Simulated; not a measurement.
# Bi4Pd6Se4, PBE: a self-consistent calculation at fixed positions

Program: an electronic-structure code (development build), plane waves with its own PAW datasets. The cell is a known structure type with other elements put in, at an estimated volume. It was generated, and needn't be a real material.

## Input

Lengths are in Å, energies in eV and positions fractional. Keys for the starting density, mixing and convergence are left out.

```yaml
crystal:
  lattice:
    - [-4.231465, 4.231465, 4.231465]
    - [4.231465, -4.231465, 4.231465]
    - [4.231465, 4.231465, -4.231465]
  atoms:
    - { symbol: Bi, position: [0.5, 0.0, 0.4864] }
    - { symbol: Bi, position: [0.0136, 0.0136, 0.0136] }
    - { symbol: Bi, position: [0.0, 0.4864, 0.5] }
    - { symbol: Bi, position: [0.4864, 0.5, 0.0] }
    - { symbol: Pd, position: [0.25, 0.5367, 0.2867] }
    - { symbol: Pd, position: [0.75, 0.9633, 0.2133] }
    - { symbol: Pd, position: [0.2867, 0.25, 0.5367] }
    - { symbol: Pd, position: [0.2133, 0.75, 0.9633] }
    - { symbol: Pd, position: [0.5367, 0.2867, 0.25] }
    - { symbol: Pd, position: [0.9633, 0.2133, 0.75] }
    - { symbol: Se, position: [0.9484, 0.5, 0.0] }
    - { symbol: Se, position: [0.0, 0.9484, 0.5] }
    - { symbol: Se, position: [0.5516, 0.5516, 0.5516] }
    - { symbol: Se, position: [0.5, 0.0, 0.9484] }
kpoints:
  mp_grid: { grid: [3, 3, 3], shift: [0.0, 0.0, 0.0] }
magnetization:
  spin_polarized: false
scf:
  occupations: { method: fermi_dirac }
  lower_state_search: "off"
hamiltonian:
  pseudopotentials: { kind: paw }
  xc: pbe
basis:
  ecutwfc: 420
```

## Result

- Free energy: -113303.7798 eV per cell, -8093.1271 eV per atom (its zero depends on the PAW datasets)
- Energy extrapolated to zero smearing: -113303.7283 eV per cell
- Valence electrons: 232
- k-points at the start of the run: 4
- Spin: not polarised

Electrons near each atom are the smooth valence density's integral over a sphere (radii in Å: Bi 1.40, Pd 1.40, Se 1.40). The spheres may overlap, only waves up to 11 Å⁻¹ are summed, and the values aren't ionic charges.

| Atom | Electrons |
|---|---|
| Bi 1 | 12.75 |
| Bi 2 | 12.75 |
| Bi 3 | 12.75 |
| Bi 4 | 12.75 |
| Pd 5 | 17.51 |
| Pd 6 | 17.51 |
| Pd 7 | 17.51 |
| Pd 8 | 17.51 |
| Pd 9 | 17.51 |
| Pd 10 | 17.51 |
| Se 11 | 15.32 |
| Se 12 | 15.32 |
| Se 13 | 15.32 |
| Se 14 | 15.32 |

Long-wave Fourier components of the smooth valence density, as its integral over the cell times exp(-iG·r), in electrons:

| h k l | d, Å | Re | Im |
|---|---|---|---|
| 0 0 1 | 5.984 | 0.00 | -16.8 |
| 0 1 0 | 5.984 | 0.00 | -16.8 |
| 0 1 -1 | 5.984 | 0.00 | 16.8 |
| 1 0 0 | 5.984 | 0.00 | -16.8 |
| 1 0 -1 | 5.984 | 0.00 | -16.8 |
| 1 -1 0 | 5.984 | 0.00 | 16.8 |
| 1 1 -1 | 4.231 | -32.9 | 0.00 |
| 1 -1 1 | 4.231 | -32.9 | 0.00 |
| 1 -1 -1 | 4.231 | -32.9 | 0.00 |
| 0 2 -1 | 3.455 | -8.97 | 22.3 |
| 1 1 0 | 3.455 | 8.97 | 22.3 |
| 1 1 -2 | 3.455 | -8.97 | -22.3 |
| 2 0 -1 | 3.455 | 8.97 | -22.3 |
| 0 1 1 | 3.455 | 8.97 | 22.3 |

This state isn't known to be the ground state.
